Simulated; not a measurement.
# As2Mg2Na2, r2SCAN: a self-consistent calculation at fixed positions

Program: an electronic-structure code (development build), plane waves with its own PAW datasets. The cell is a crystal's, with a point defect. It was generated, and needn't be a real material.

## Input

Lengths are in Å, energies in eV and positions fractional. Keys for the starting density, mixing and convergence are left out.

```yaml
crystal:
  lattice:
    - [4.313111, 0.070888, 0.049861]
    - [0.070888, 4.41335, 0.044666]
    - [0.080487, 0.072101, 7.051811]
  atoms:
    - { symbol: As, position: [0.233491, 0.289588, 0.197435] }
    - { symbol: Mg, position: [0.649995, 0.74401, 0.786478] }
    - { symbol: As, position: [0.684989, 0.232751, 0.055398] }
    - { symbol: Mg, position: [0.269461, 0.757782, 0.989924] }
    - { symbol: Na, position: [0.332162, 0.282338, 0.648983] }
    - { symbol: Na, position: [0.795904, 0.792187, 0.33281] }
kpoints:
  mp_grid: { grid: [4, 4, 3], shift: [0.0, 0.5, 0.5] }
magnetization:
  spin_polarized: false
scf:
  occupations: { method: fermi_dirac }
  lower_state_search: "off"
hamiltonian:
  pseudopotentials: { kind: paw }
  xc: r2scan
basis:
  ecutwfc: 500
```

## Result

- Free energy: -16557.2350 eV per cell, -2759.5392 eV per atom (its zero depends on the PAW datasets)
- Energy extrapolated to zero smearing: -16557.2067 eV per cell
- Valence electrons: 68
- k-points at the start of the run: 24
- Spin: not polarised

Electrons near each atom are the smooth valence density's integral over a sphere (radii in Å: As 1.40, Mg 1.40, Na 1.40). The spheres may overlap, only waves up to 11 Å⁻¹ are summed, and the values aren't ionic charges.

| Atom | Electrons |
|---|---|
| As 1 | 14.44 |
| Mg 2 | 9.09 |
| As 3 | 14.37 |
| Mg 4 | 9.18 |
| Na 5 | 8.31 |
| Na 6 | 8.30 |

Long-wave Fourier components of the smooth valence density, as the integral over the cell of the density times exp(-iG·r), in electrons:

| h k l | d, Å | Re | Im |
|---|---|---|---|
| 0 0 1 | 7.049 | 19.6 | -8.77 |
| 0 1 0 | 4.411 | -1.16 | -7.75 |
| 1 0 0 | 4.311 | -10.9 | -1.87 |
| 0 1 1 | 3.773 | -10.4 | -4.94 |
| 1 0 1 | 3.715 | -6.60 | -8.48 |
| 0 1 -1 | 3.706 | 11.2 | -3.25 |
| 1 0 -1 | 3.641 | -2.98 | 8.97 |
| 0 0 2 | 3.525 | -5.30 | -10.2 |
| 1 1 0 | 3.134 | -10.6 | 8.98 |
| 1 -1 0 | 3.034 | 11.6 | 2.82 |
| 1 1 1 | 2.896 | 23.0 | 1.03 |
| 1 1 -1 | 2.832 | 9.20 | -3.69 |
| 1 -1 1 | 2.789 | -18.2 | 0.02 |
| 1 -1 -1 | 2.785 | -18.0 | 2.14 |

This state isn't known to be the ground state.
